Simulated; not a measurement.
# Co2Br3Be, PBE: a self-consistent calculation at fixed positions

Program: an electronic-structure code (development build), plane waves with its own PAW datasets. The cell is a crystal's, with a point defect. It was generated, and needn't be a real material.

## Input

Lengths are in Å, energies in eV and positions fractional. Keys for the starting density, mixing and convergence are left out.

```yaml
crystal:
  lattice:
    - [2.029859, 3.043449, -0.02131]
    - [2.048782, -3.05635, 0.088659]
    - [-0.17955, 0.19987, -10.95738]
  atoms:
    - { symbol: Co, position: [0.399253, 0.66353, 0.993879] }
    - { symbol: Co, position: [0.672887, 0.315248, 0.494179] }
    - { symbol: Br, position: [0.05008, 0.975798, 0.868777] }
    - { symbol: Be, position: [0.910785, 0.020593, 0.370924] }
    - { symbol: Br, position: [0.396093, 0.567866, 0.623706] }
    - { symbol: Br, position: [0.619359, 0.368247, 0.136821] }
kpoints:
  mp_grid: { grid: [5, 5, 2], shift: [0.5, 0.5, 0.5] }
magnetization:
  spin_polarized: false
scf:
  occupations: { method: fermi_dirac, width: 0.0189 }
  lower_state_search: "off"
hamiltonian:
  pseudopotentials: { kind: paw }
  xc: pbe
total_charge: -2
basis:
  ecutwfc: 420
```

## Result

- Free energy: -18678.1037 eV per cell, -3113.0173 eV per atom (its zero depends on the PAW datasets)
- Energy extrapolated to zero smearing: -18678.0936 eV per cell
- Valence electrons: 59
- k-points at the start of the run: 25
- Spin: not polarised

Electrons near each atom are the smooth valence density's integral over a sphere (radii in Å: Co 1.39, Br 1.40, Be 1.31). The spheres may overlap, only waves up to 11 Å⁻¹ are summed, and the values aren't ionic charges.

| Atom | Electrons |
|---|---|
| Co 1 | 16.63 |
| Co 2 | 16.81 |
| Br 3 | 6.25 |
| Be 4 | 1.59 |
| Br 5 | 6.41 |
| Br 6 | 6.25 |

Long-wave Fourier components of the smooth valence density, as its integral over the cell times exp(-iG·r), in electrons:

| h k l | d, Å | Re | Im |
|---|---|---|---|
| 0 0 1 | 10.948 | 2.74 | 3.14 |
| 0 0 2 | 5.474 | 29.6 | -1.57 |
| 0 0 3 | 3.649 | -2.97 | 2.42 |
| 0 1 0 | 3.397 | -13.7 | -1.54 |
| 1 0 0 | 3.381 | -18.5 | 3.48 |
| 0 1 -1 | 3.289 | 5.11 | 19.7 |
| 1 0 -1 | 3.237 | -7.22 | -19.2 |
| 1 0 1 | 3.224 | 2.32 | -15.6 |
| 0 1 1 | 3.202 | -3.23 | 22.5 |
| 1 -1 0 | 3.048 | -4.79 | 1.46 |
| 1 -1 1 | 2.964 | 3.74 | 20.6 |
| 0 1 -2 | 2.950 | -10.2 | -7.12 |
| 1 -1 -1 | 2.910 | 10.7 | 14.8 |
| 1 0 -2 | 2.885 | -16.0 | -2.20 |

This state isn't known to be the ground state.
